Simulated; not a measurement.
# Er2Te2, PBEsol +U with spin-orbit coupling: a self-consistent calculation at fixed positions

Program: an electronic-structure code (development build), plane waves with its own PAW datasets. The cell is strained, with displaced atoms. It was generated, and needn't be a real material.

## Input

Lengths are in Å, energies in eV and positions fractional. Keys for the starting density, mixing and convergence are left out.

```yaml
crystal:
  lattice:
    - [-3.103136, -0.008737, 3.098596]
    - [3.10774, -0.006811, 3.1032]
    - [0.001926, 6.212669, -0.015548]
  atoms:
    - { symbol: Er, position: [0.000728, 0.00174, 0.002508], spin: 3, spin_axis: [-0.70762, -0.00199, 0.70659] }
    - { symbol: Er, position: [0.500917, 0.48932, 0.514613], spin: 3, spin_axis: [-0.70762, -0.00199, 0.70659] }
    - { symbol: Te, position: [0.011549, 0.016444, 0.50832] }
    - { symbol: Te, position: [0.494431, 0.501335, 0.99951] }
kpoints:
  mp_grid: { grid: [4, 4, 3], shift: [0.5, 0.0, 0.0] }
magnetization:
  noncollinear: true
  spin_orbit: true
scf:
  occupations: { method: fermi_dirac }
hamiltonian:
  pseudopotentials: { kind: paw_fr }
  xc: pbesol
  hubbard:
    projectors: all-electron-ortho-atomic
    sites: [{ species: Er, l: f, u_eff: 4.62 }]
basis:
  ecutwfc: 420
```

## Result

- Free energy: -37788.0180 eV per cell, -9447.0045 eV per atom (its zero depends on the PAW datasets)
- Energy extrapolated to zero smearing: -37787.9784 eV per cell
- Valence electrons: 76
- k-points at the start of the run: 48
- Spin: spinor wavefunctions
- Total spin moment of the cell: about (-2.1, -1.9, 2.0) μB

Electrons near each atom are the smooth valence density's integral over a sphere (radii in Å: Er 1.40, Te 1.40). The spheres may overlap, only waves up to 11 Å⁻¹ are summed, and the values aren't ionic charges. The spin moments are the program's own, under a smooth weight round each atom that overlaps its neighbours', so an atom can show some of a neighbour's spin and they needn't add up to the total.

| Atom | Electrons | Spin moment (x, y, z), μB |
|---|---|---|
| Er 1 | 20.03 | -1.02, -0.91, 1.00 |
| Er 2 | 20.04 | -1.02, -0.92, 0.99 |
| Te 3 | 14.29 | 0.00, 0.00, 0.00 |
| Te 4 | 14.29 | 0.00, 0.00, 0.00 |

Eigenvalues of the Hubbard occupation matrices (spin and orbital together):

- Er 1 4f: 0.00 0.00 0.90 0.99 0.99 0.99 0.99 0.99 1.00 1.00 1.00 1.00 1.00 1.00
- Er 2 4f: 0.00 0.00 0.89 0.99 0.99 0.99 0.99 0.99 1.00 1.00 1.00 1.00 1.00 1.00

Long-wave Fourier components of the smooth valence density, as its integral over the cell times exp(-iG·r), in electrons:

| h k l | d, Å | Re | Im |
|---|---|---|---|
| 0 0 1 | 6.213 | 0.10 | 2.26 |
| 0 1 0 | 4.392 | -0.03 | -2.55 |
| 1 0 0 | 4.385 | -0.02 | -1.30 |
| 0 1 -1 | 3.591 | 10.4 | 3.33 |
| 1 0 -1 | 3.589 | 10.5 | 1.45 |
| 0 1 1 | 3.581 | 10.7 | 0.92 |
| 1 0 1 | 3.576 | 10.6 | -0.96 |
| 0 0 2 | 3.106 | 48.9 | -4.15 |
| 1 -1 0 | 3.105 | 49.2 | -0.27 |
| 1 1 0 | 3.101 | 49.0 | -0.76 |
| 1 1 -1 | 2.780 | 0.23 | -0.84 |
| 1 -1 -1 | 2.778 | 0.02 | -0.35 |
| 1 -1 1 | 2.777 | 0.18 | 2.76 |
| 1 1 1 | 2.769 | 0.23 | 2.24 |

This state isn't known to be the ground state. An open f shell has many self-consistent states, and a run often ends in a higher one.
